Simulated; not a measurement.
# I2Sb2Zr4Mn2, LDA with spin-orbit coupling: a self-consistent calculation at fixed positions

Program: an electronic-structure code (development build), plane waves with its own PAW datasets. The cell is a known structure type with other elements put in, at an estimated volume. It was generated, and needn't be a real material.

## Input

Lengths are in Å, energies in eV and positions fractional. Keys for the starting density, mixing and convergence are left out.

```yaml
crystal:
  lattice:
    - [0.0, 3.856769, 0.0]
    - [6.363921, -1.928384, 0.0]
    - [0.214029, 0.0, -9.654125]
  atoms:
    - { symbol: I, position: [0.36336, 0.72672, 0.9229] }
    - { symbol: I, position: [0.63664, 0.27328, 0.0771] }
    - { symbol: Sb, position: [0.29385, 0.5877, 0.31524] }
    - { symbol: Sb, position: [0.70615, 0.4123, 0.68476] }
    - { symbol: Zr, position: [0.07442, 0.14884, 0.74199] }
    - { symbol: Zr, position: [0.92558, 0.85116, 0.25801] }
    - { symbol: Zr, position: [0.3611, 0.7222, 0.55477] }
    - { symbol: Zr, position: [0.6389, 0.2778, 0.44523] }
    - { symbol: Mn, position: [0.0, 0.0, 0.5] }
    - { symbol: Mn, position: [0.0, 0.0, 0.0] }
kpoints:
  mp_grid: { grid: [5, 3, 2], shift: [0.5, 0.5, 0.5] }
magnetization:
  noncollinear: true
  spin_orbit: true
scf:
  occupations: { method: fermi_dirac }
hamiltonian:
  pseudopotentials: { kind: paw_fr }
  xc: lda
basis:
  ecutwfc: 420
```

## Result

- Free energy: -51387.2896 eV per cell, -5138.7290 eV per atom (its zero depends on the PAW datasets)
- Energy extrapolated to zero smearing: -51387.1183 eV per cell
- Valence electrons: 142
- k-points at the start of the run: 15
- Spin: spinor wavefunctions, with every site's spin moment under 0.01 μB

Electrons near each atom are the smooth valence density's integral over a sphere (radii in Å: I 1.40, Sb 1.40, Zr 1.40, Mn 1.40). The spheres may overlap, only waves up to 11 Å⁻¹ are summed, and the values aren't ionic charges.

| Atom | Electrons |
|---|---|
| I 1 | 15.07 |
| I 2 | 15.07 |
| Sb 3 | 13.67 |
| Sb 4 | 13.67 |
| Zr 5 | 10.24 |
| Zr 6 | 10.24 |
| Zr 7 | 10.20 |
| Zr 8 | 10.20 |
| Mn 9 | 14.86 |
| Mn 10 | 14.58 |

Long-wave Fourier components of the smooth valence density, as its integral over the cell times exp(-iG·r), in electrons:

| h k l | d, Å | Re | Im |
|---|---|---|---|
| 0 0 1 | 9.654 | -4.95 | 0.00 |
| 0 1 0 | 6.362 | 9.20 | 0.00 |
| 0 1 1 | 5.367 | 15.0 | 0.00 |
| 0 1 -1 | 5.259 | -0.60 | 0.00 |
| 0 0 2 | 4.827 | 21.1 | 0.00 |
| 0 1 2 | 3.887 | 3.53 | 0.00 |
| 0 1 -2 | 3.805 | 43.0 | 0.00 |
| 1 0 0 | 3.691 | 6.07 | 0.00 |
| 1 -1 0 | 3.691 | 6.07 | 0.00 |
| 1 0 1 | 3.455 | -3.18 | 0.00 |
| 1 -1 -1 | 3.455 | -3.18 | 0.00 |
| 1 0 -1 | 3.440 | -3.27 | 0.00 |
| 1 -1 1 | 3.440 | -3.27 | 0.00 |
| 0 0 3 | 3.218 | 15.7 | 0.00 |

A later search on this cell and these settings reached a lower state, so the state above isn't the ground state.
